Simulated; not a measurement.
# K4Ge2Ga4, r2SCAN: a self-consistent calculation at fixed positions

Program: an electronic-structure code (development build), plane waves with its own PAW datasets. The cell is a known structure type with other elements put in, at an estimated volume. It was generated, and needn't be a real material.

## Input

Lengths are in Å, energies in eV and positions fractional. Keys for the starting density, mixing and convergence are left out.

```yaml
crystal:
  lattice:
    - [0.0, 0.0, 6.379695]
    - [6.475176, -3.423679, 3.189848]
    - [6.475176, 3.423679, -3.189848]
  atoms:
    - { symbol: K, position: [0.337, 0.0186, 0.6926] }
    - { symbol: K, position: [0.663, 0.9814, 0.3074] }
    - { symbol: K, position: [0.163, 0.6926, 0.0186] }
    - { symbol: K, position: [0.837, 0.3074, 0.9814] }
    - { symbol: Ge, position: [0.25, 0.5, 0.5] }
    - { symbol: Ge, position: [0.75, 0.5, 0.5] }
    - { symbol: Ga, position: [0.3269, 0.7761, 0.4299] }
    - { symbol: Ga, position: [0.6731, 0.2239, 0.5701] }
    - { symbol: Ga, position: [0.1731, 0.4299, 0.7761] }
    - { symbol: Ga, position: [0.8269, 0.5701, 0.2239] }
kpoints:
  mp_grid: { grid: [4, 3, 3], shift: [0.0, 0.5, 0.5] }
magnetization:
  spin_polarized: false
scf:
  occupations: { method: fermi_dirac, width: 0.1219 }
  lower_state_search: "off"
hamiltonian:
  pseudopotentials: { kind: paw }
  xc: r2scan
basis:
  ecutwfc: 500
```

## Result

- Free energy: -29936.0429 eV per cell, -2993.6043 eV per atom (its zero depends on the PAW datasets)
- Energy extrapolated to zero smearing: -29935.8934 eV per cell
- Valence electrons: 116
- k-points at the start of the run: 14
- Spin: not polarised

Electrons near each atom are the smooth valence density's integral over a sphere (radii in Å: K 1.40, Ge 1.40, Ga 1.40). The spheres may overlap, only waves up to 11 Å⁻¹ are summed, and the values aren't ionic charges.

| Atom | Electrons |
|---|---|
| K 1 | 7.83 |
| K 2 | 7.83 |
| K 3 | 7.83 |
| K 4 | 7.83 |
| Ge 5 | 13.24 |
| Ge 6 | 13.24 |
| Ga 7 | 12.05 |
| Ga 8 | 12.05 |
| Ga 9 | 12.05 |
| Ga 10 | 12.05 |

Long-wave Fourier components of the smooth valence density, as its integral over the cell times exp(-iG·r), in electrons:

| h k l | d, Å | Re | Im |
|---|---|---|---|
| 0 1 1 | 6.475 | 31.1 | 0.00 |
| 0 0 1 | 6.053 | -33.0 | 0.00 |
| 0 1 0 | 6.053 | -33.0 | 0.00 |
| 1 0 -2 | 3.787 | -14.9 | 0.00 |
| 1 1 1 | 3.787 | -14.9 | 0.00 |
| 1 2 0 | 3.787 | 14.9 | 0.00 |
| 1 -1 -1 | 3.787 | 14.9 | 0.00 |
| 0 1 2 | 3.652 | -25.9 | 0.00 |
| 0 2 1 | 3.652 | -25.9 | 0.00 |
| 0 1 -1 | 3.424 | -12.0 | 0.00 |
| 0 2 2 | 3.238 | -31.1 | 0.00 |
| 2 1 -1 | 3.190 | 38.7 | 0.00 |
| 0 0 2 | 3.027 | 16.1 | 0.00 |
| 0 2 0 | 3.027 | 16.1 | 0.00 |

This state isn't known to be the ground state.
